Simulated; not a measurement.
# K2F6RhNa, RPBE +U: a self-consistent calculation at fixed positions

Program: an electronic-structure code (development build), plane waves with its own PAW datasets. The cell matches entry 1539957 of the Crystallography Open Database, at 1.047 times its volume per atom.

## Input

Lengths are in Å, energies in eV and positions fractional. Keys for the starting density, mixing and convergence are left out.

```yaml
crystal:
  lattice:
    - [0.0, 4.245749, 4.245749]
    - [4.245749, 0.0, 4.245749]
    - [4.245749, 4.245749, 0.0]
  atoms:
    - { symbol: K, position: [0.25, 0.25, 0.25] }
    - { symbol: K, position: [0.75, 0.75, 0.75] }
    - { symbol: F, position: [0.762, 0.238, 0.238] }
    - { symbol: F, position: [0.238, 0.762, 0.238] }
    - { symbol: F, position: [0.238, 0.762, 0.762] }
    - { symbol: F, position: [0.762, 0.238, 0.762] }
    - { symbol: F, position: [0.238, 0.238, 0.762] }
    - { symbol: F, position: [0.762, 0.762, 0.238] }
    - { symbol: Rh, position: [0.0, 0.0, 0.0] }
    - { symbol: Na, position: [0.5, 0.5, 0.5] }
kpoints:
  mp_grid: { grid: [4, 4, 4], shift: [0.0, 0.0, 0.0] }
magnetization:
  spin_polarized: true
scf:
  occupations: { method: tetrahedron }
hamiltonian:
  pseudopotentials: { kind: paw }
  xc: rpbe
  hubbard:
    projectors: all-electron-ortho-atomic
    sites: [{ species: Rh, l: d, u_eff: 1.74 }]
    double_counting: amf
basis:
  ecutwfc: 420
```

## Result

- Free energy: -15854.2578 eV per cell, -1585.4258 eV per atom (its zero depends on the PAW datasets)
- Valence electrons: 86
- k-points at the start of the run: 8
- Spin: collinear, with every site's spin moment under 0.01 μB

Electrons near each atom are the smooth valence density's integral over a sphere (radii in Å: K 1.40, F 0.96, Rh 1.40, Na 1.40). The spheres may overlap, only waves up to 11 Å⁻¹ are summed, and the values aren't ionic charges.

| Atom | Electrons |
|---|---|
| K 1 | 7.80 |
| K 2 | 7.80 |
| F 3 | 6.71 |
| F 4 | 6.71 |
| F 5 | 6.71 |
| F 6 | 6.71 |
| F 7 | 6.71 |
| F 8 | 6.71 |
| Rh 9 | 16.39 |
| Na 10 | 8.50 |

Eigenvalues of the Hubbard occupation matrices (spin up; spin down):

- Rh 9 4d: 0.32 0.32 1.00 1.00 1.00; 0.32 0.32 1.00 1.00 1.00

Long-wave Fourier components of the smooth valence density, as its integral over the cell times exp(-iG·r), in electrons:

| h k l | d, Å | Re | Im |
|---|---|---|---|
| 0 1 0 | 4.903 | 8.97 | 0.00 |
| 1 0 0 | 4.903 | 8.97 | 0.00 |
| 1 1 1 | 4.903 | 8.97 | 0.00 |
| 0 0 1 | 4.903 | 8.97 | 0.00 |
| 0 1 1 | 4.246 | 20.3 | 0.00 |
| 1 0 1 | 4.246 | 20.3 | 0.00 |
| 1 1 0 | 4.246 | 20.3 | 0.00 |
| 1 1 2 | 3.002 | 16.5 | 0.00 |
| 1 -1 0 | 3.002 | 16.5 | 0.00 |
| 0 1 -1 | 3.002 | 16.5 | 0.00 |
| 1 0 -1 | 3.002 | 16.5 | 0.00 |
| 1 2 1 | 3.002 | 16.5 | 0.00 |
| 2 1 1 | 3.002 | 16.5 | 0.00 |
| 0 1 2 | 2.560 | 2.17 | 0.00 |

This state isn't known to be the ground state.
